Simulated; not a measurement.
# Th2Se4, PBE: a self-consistent calculation at fixed positions

Program: an electronic-structure code (development build), plane waves with its own PAW datasets. The cell is a crystal's, with a point defect. It was generated, and needn't be a real material. It carries a charge of +1 e.

## Input

Lengths are in Å, energies in eV and positions fractional. Keys for the starting density, mixing and convergence are left out.

```yaml
crystal:
  lattice:
    - [4.213488, -0.028672, -0.061153]
    - [-0.028672, 4.351675, -0.059379]
    - [-0.126581, -0.122909, 8.825359]
  atoms:
    - { symbol: Th, position: [0.022261, 0.962246, 0.995111] }
    - { symbol: Se, position: [0.501303, 0.521315, 0.999303] }
    - { symbol: Se, position: [0.465245, 0.994004, 0.618006] }
    - { symbol: Se, position: [0.018958, 0.530067, 0.382762] }
    - { symbol: Se, position: [0.501605, 0.965584, 0.273651] }
    - { symbol: Th, position: [0.000915, 0.488987, 0.725076] }
kpoints:
  mp_grid: { grid: [4, 4, 2], shift: [0.5, 0.0, 0.0] }
magnetization:
  spin_polarized: false
scf:
  occupations: { method: fermi_dirac }
  lower_state_search: "off"
hamiltonian:
  pseudopotentials: { kind: paw }
  xc: pbe
total_charge: 1
basis:
  ecutwfc: 420
```

## Result

- Free energy: -48358.8743 eV per cell, -8059.8124 eV per atom (its zero depends on the PAW datasets)
- Energy extrapolated to zero smearing: -48358.7781 eV per cell
- Valence electrons: 87
- k-points at the start of the run: 16
- Spin: not polarised

Electrons near each atom are the smooth valence density's integral over a sphere (radii in Å: Th 1.40, Se 1.40). The spheres may overlap, only waves up to 11 Å⁻¹ are summed, and the values aren't ionic charges.

| Atom | Electrons |
|---|---|
| Th 1 | 8.55 |
| Se 2 | 15.10 |
| Se 3 | 14.84 |
| Se 4 | 14.62 |
| Se 5 | 14.65 |
| Th 6 | 8.51 |

Long-wave Fourier components of the smooth valence density, as the integral over the cell of the density times exp(-iG·r), in electrons:

| h k l | d, Å | Re | Im |
|---|---|---|---|
| 0 0 1 | 8.820 | -0.90 | -4.45 |
| 0 0 2 | 4.410 | 3.32 | 2.40 |
| 0 1 0 | 4.350 | -0.12 | 8.62 |
| 1 0 0 | 4.212 | -12.9 | -5.09 |
| 0 1 -1 | 3.945 | -12.0 | 1.71 |
| 0 1 1 | 3.859 | -3.68 | -0.19 |
| 1 0 -1 | 3.845 | -7.10 | 0.76 |
| 1 0 1 | 3.758 | -5.04 | 3.77 |
| 0 1 -2 | 3.141 | -11.2 | 18.3 |
| 1 0 -2 | 3.091 | 0.85 | -18.3 |
| 0 1 2 | 3.055 | -16.3 | -16.6 |
| 1 -1 0 | 3.047 | -21.7 | -0.12 |
| 1 1 0 | 3.005 | -20.7 | -3.04 |
| 1 0 2 | 3.002 | -1.36 | 16.3 |

This state isn't known to be the ground state.
